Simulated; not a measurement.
# Br2LuGe2, a composed functional: a self-consistent calculation at fixed positions

Program: an electronic-structure code (development build), plane waves with its own PAW datasets. The cell is a known structure type with other elements put in, at an estimated volume. It was generated, and needn't be a real material.

## Input

Lengths are in Å, energies in eV and positions fractional. Keys for the starting density, mixing and convergence are left out.

```yaml
crystal:
  lattice:
    - [4.683031, 0.0, 0.0]
    - [-2.341516, 4.055629, 0.0]
    - [0.0, 0.0, 7.446695]
  atoms:
    - { symbol: Br, position: [0.3333, 0.6667, 0.6415] }
    - { symbol: Br, position: [0.6667, 0.3333, 0.3585] }
    - { symbol: Lu, position: [0.0, 0.0, 0.0] }
    - { symbol: Ge, position: [0.3333, 0.6667, 0.25137] }
    - { symbol: Ge, position: [0.6667, 0.3333, 0.74863] }
kpoints:
  mp_grid: { grid: [5, 5, 3], shift: [0.0, 0.0, 0.5] }
magnetization:
  spin_polarized: false
scf:
  occupations: { method: fermi_dirac }
  lower_state_search: "off"
hamiltonian:
  pseudopotentials: { kind: paw }
  xc:
    exchange: { pbe: { weight: 1.0, kappa: 1.156, mu: 0.2193 } }
    correlation: pbe
basis:
  ecutwfc: 420
```

## Result

- Free energy: -28908.7806 eV per cell, -5781.7561 eV per atom (its zero depends on the PAW datasets)
- Energy extrapolated to zero smearing: -28908.7145 eV per cell
- Valence electrons: 67
- k-points at the start of the run: 24
- Spin: not polarised

Electrons near each atom are the smooth valence density's integral over a sphere (radii in Å: Br 1.40, Lu 1.40, Ge 1.40). The spheres may overlap, only waves up to 11 Å⁻¹ are summed, and the values aren't ionic charges.

| Atom | Electrons |
|---|---|
| Br 1 | 5.99 |
| Br 2 | 5.99 |
| Lu 3 | 22.62 |
| Ge 4 | 12.56 |
| Ge 5 | 12.56 |

Long-wave Fourier components of the smooth valence density, as its integral over the cell times exp(-iG·r), in electrons:

| h k l | d, Å | Re | Im |
|---|---|---|---|
| 0 0 1 | 7.447 | 15.2 | 0.00 |
| 0 1 0 | 4.056 | 4.30 | 0.00 |
| 1 0 0 | 4.056 | 4.30 | 0.00 |
| 1 -1 0 | 4.056 | 4.28 | 0.00 |
| 0 0 2 | 3.723 | -3.92 | 0.00 |
| 1 0 1 | 3.562 | 7.80 | 0.00 |
| 1 0 -1 | 3.562 | 34.2 | 0.00 |
| 0 1 1 | 3.562 | 34.2 | 0.00 |
| 0 1 -1 | 3.562 | 7.80 | 0.00 |
| 1 -1 1 | 3.562 | 34.2 | 0.00 |
| 1 -1 -1 | 3.562 | 7.81 | 0.00 |
| 0 1 2 | 2.743 | 29.6 | 0.00 |
| 0 1 -2 | 2.743 | 22.0 | 0.00 |
| 1 0 2 | 2.743 | 22.0 | 0.00 |

This state isn't known to be the ground state.
